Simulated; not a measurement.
# LuRh, HSE06: a self-consistent calculation at fixed positions

Program: an electronic-structure code (development build), plane waves with its own PAW datasets. The cell matches entry 2310896 of the Crystallography Open Database, at 1.010 times its volume per atom.

## Input

Lengths are in Å, energies in eV and positions fractional. Keys for the starting density, mixing and convergence are left out.

```yaml
crystal:
  lattice:
    - [3.343201, 0.0, 0.0]
    - [0.0, 3.343201, 0.0]
    - [0.0, 0.0, 3.343201]
  atoms:
    - { symbol: Lu, position: [0.0, 0.0, 0.0] }
    - { symbol: Rh, position: [0.5, 0.5, 0.5] }
kpoints:
  mp_grid: { grid: [4, 4, 4], shift: [0, 0, 0] }
magnetization:
  spin_polarized: false
scf:
  occupations: { method: fermi_dirac }
hamiltonian:
  pseudopotentials: { kind: paw }
  xc: hse06
basis:
  ecutwfc: 420
```

## Result

The hybrid ran on the mesh above. Its free energy and density were then corrected to a 5×5×5 mesh, by adding the change that a PBE run showed between the two meshes.

- Free energy: -21138.9258 eV per cell, -10569.4629 eV per atom (its zero depends on the PAW datasets)
- Valence electrons: 42
- k-points at the start of the run: 10
- Spin: not polarised

Electrons near each atom are the smooth valence density's integral over a sphere (radii in Å: Lu 1.40, Rh 1.40). The spheres may overlap, only waves up to 11 Å⁻¹ are summed, and the values aren't ionic charges.

| Atom | Electrons |
|---|---|
| Lu 1 | 23.01 |
| Rh 2 | 16.31 |

Long-wave Fourier components of the smooth valence density, as its integral over the cell times exp(-iG·r), in electrons:

| h k l | d, Å | Re | Im |
|---|---|---|---|
| 0 0 1 | 3.343 | 6.53 | 0.00 |
| 0 1 0 | 3.343 | 6.53 | 0.00 |
| 1 0 0 | 3.343 | 6.53 | 0.00 |
| 0 1 1 | 2.364 | 23.0 | 0.00 |
| 0 1 -1 | 2.364 | 23.0 | 0.00 |
| 1 0 1 | 2.364 | 23.0 | 0.00 |
| 1 0 -1 | 2.364 | 23.0 | 0.00 |
| 1 1 0 | 2.364 | 23.0 | 0.00 |
| 1 -1 0 | 2.364 | 23.0 | 0.00 |
| 1 1 1 | 1.930 | 5.91 | 0.00 |
| 1 1 -1 | 1.930 | 5.91 | 0.00 |
| 1 -1 1 | 1.930 | 5.91 | 0.00 |
| 1 -1 -1 | 1.930 | 5.91 | 0.00 |
| 0 0 2 | 1.672 | 14.9 | 0.00 |

This state isn't known to be the ground state.
